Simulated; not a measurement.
# Ti2Cd2, r2SCAN: a self-consistent calculation at fixed positions

Program: an electronic-structure code (development build), plane waves with its own PAW datasets. The cell is disordered. It was generated, and needn't be a real material.

## Input

Lengths are in Å, energies in eV and positions fractional. Keys for the starting density, mixing and convergence are left out.

```yaml
crystal:
  lattice:
    - [5.742776, 0.203638, -1.675493]
    - [0.54662, 5.077545, 0.175309]
    - [0.171243, -0.712359, 2.729032]
  atoms:
    - { symbol: Ti, position: [0.26205, 0.038196, 0.619432] }
    - { symbol: Ti, position: [0.728921, 0.13905, 0.664665] }
    - { symbol: Cd, position: [0.063627, 0.479919, 0.189119] }
    - { symbol: Cd, position: [0.563307, 0.641274, 0.206745] }
kpoints:
  mp_grid: { grid: [3, 4, 7], shift: [0.0, 0.5, 0.5] }
magnetization:
  spin_polarized: false
scf:
  occupations: { method: fermi_dirac }
  lower_state_search: "off"
hamiltonian:
  pseudopotentials: { kind: paw }
  xc: r2scan
basis:
  ecutwfc: 500
```

## Result

- Free energy: -21543.4872 eV per cell, -5385.8718 eV per atom (its zero depends on the PAW datasets)
- Energy extrapolated to zero smearing: -21543.3948 eV per cell
- Valence electrons: 64
- k-points at the start of the run: 42
- Spin: not polarised

Electrons near each atom are the smooth valence density's integral over a sphere (radii in Å: Ti 1.40, Cd 1.40). The spheres may overlap, only waves up to 11 Å⁻¹ are summed, and the values aren't ionic charges.

| Atom | Electrons |
|---|---|
| Ti 1 | 10.75 |
| Ti 2 | 10.72 |
| Cd 3 | 18.90 |
| Cd 4 | 18.94 |

Long-wave Fourier components of the smooth valence density, as its integral over the cell times exp(-iG·r), in electrons:

| h k l | d, Å | Re | Im |
|---|---|---|---|
| 1 0 0 | 5.817 | -2.18 | -0.10 |
| 0 1 0 | 4.977 | -11.9 | 1.25 |
| 1 1 0 | 3.950 | -7.51 | -12.7 |
| 1 -1 0 | 3.634 | -5.44 | 10.9 |
| 2 0 0 | 2.909 | 4.75 | -19.7 |
| 0 0 1 | 2.706 | -0.09 | -13.5 |
| 1 0 -1 | 2.666 | 2.98 | 1.54 |
| 2 1 0 | 2.609 | -19.2 | 25.7 |
| 1 1 -1 | 2.607 | 3.91 | -9.71 |
| 0 1 -1 | 2.592 | -25.8 | -20.5 |
| 0 2 0 | 2.489 | 13.3 | -17.4 |
| 2 -1 0 | 2.424 | -26.4 | 2.01 |
| 1 2 0 | 2.361 | 19.9 | 2.17 |
| 1 0 1 | 2.285 | 0.92 | 0.27 |

This state isn't known to be the ground state.
